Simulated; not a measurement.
# TmPd2Si2, PBE: a self-consistent calculation at fixed positions

Program: an electronic-structure code (development build), plane waves with its own PAW datasets. The cell is strained, with displaced atoms. It was generated, and needn't be a real material.

## Input

Lengths are in Å, energies in eV and positions fractional. Keys for the starting density, mixing and convergence are left out.

```yaml
crystal:
  lattice:
    - [0.083508, 4.107422, -0.028367]
    - [4.291299, 0.083508, -0.061374]
    - [2.261403, 2.129667, -4.873338]
  atoms:
    - { symbol: Tm, position: [0.919919, 0.97906, 0.018807] }
    - { symbol: Pd, position: [0.771901, 0.269845, 0.462524] }
    - { symbol: Pd, position: [0.244552, 0.697742, 0.52208] }
    - { symbol: Si, position: [0.318008, 0.313343, 0.302859] }
    - { symbol: Si, position: [0.616523, 0.635934, 0.757374] }
kpoints:
  mp_grid: { grid: [5, 5, 4], shift: [0.5, 0.5, 0.5] }
magnetization:
  spin_polarized: false
scf:
  occupations: { method: fermi_dirac }
  lower_state_search: "off"
hamiltonian:
  pseudopotentials: { kind: paw }
  xc: pbe
basis:
  ecutwfc: 420
```

## Result

- Free energy: -28131.7314 eV per cell, -5626.3463 eV per atom (its zero depends on the PAW datasets)
- Energy extrapolated to zero smearing: -28131.5190 eV per cell
- Valence electrons: 67
- k-points at the start of the run: 50
- Spin: not polarised

Electrons near each atom are the smooth valence density's integral over a sphere (radii in Å: Tm 1.40, Pd 1.40, Si 1.40). The spheres may overlap, only waves up to 11 Å⁻¹ are summed, and the values aren't ionic charges.

| Atom | Electrons |
|---|---|
| Tm 1 | 20.86 |
| Pd 2 | 17.82 |
| Pd 3 | 17.70 |
| Si 4 | 4.23 |
| Si 5 | 3.58 |

Long-wave Fourier components of the smooth valence density, as its integral over the cell times exp(-iG·r), in electrons:

| h k l | d, Å | Re | Im |
|---|---|---|---|
| 0 0 1 | 4.827 | -11.0 | -3.60 |
| 0 1 1 | 3.961 | 16.1 | 0.49 |
| 0 1 0 | 3.877 | 9.59 | 1.39 |
| 1 0 1 | 3.795 | 16.6 | 6.64 |
| 1 0 0 | 3.760 | 15.7 | 7.99 |
| 1 1 1 | 3.025 | -7.30 | 5.95 |
| 1 -1 0 | 2.908 | -5.90 | 9.20 |
| 0 1 2 | 2.610 | 18.3 | -1.12 |
| 1 1 2 | 2.599 | 33.6 | 8.53 |
| 1 0 2 | 2.549 | 8.91 | 3.35 |
| 0 1 -1 | 2.538 | 22.7 | 4.28 |
| 1 1 0 | 2.529 | 29.8 | 9.14 |
| 1 0 -1 | 2.516 | 6.98 | 9.14 |
| 1 -1 -1 | 2.503 | 31.5 | 2.60 |

This state isn't known to be the ground state.
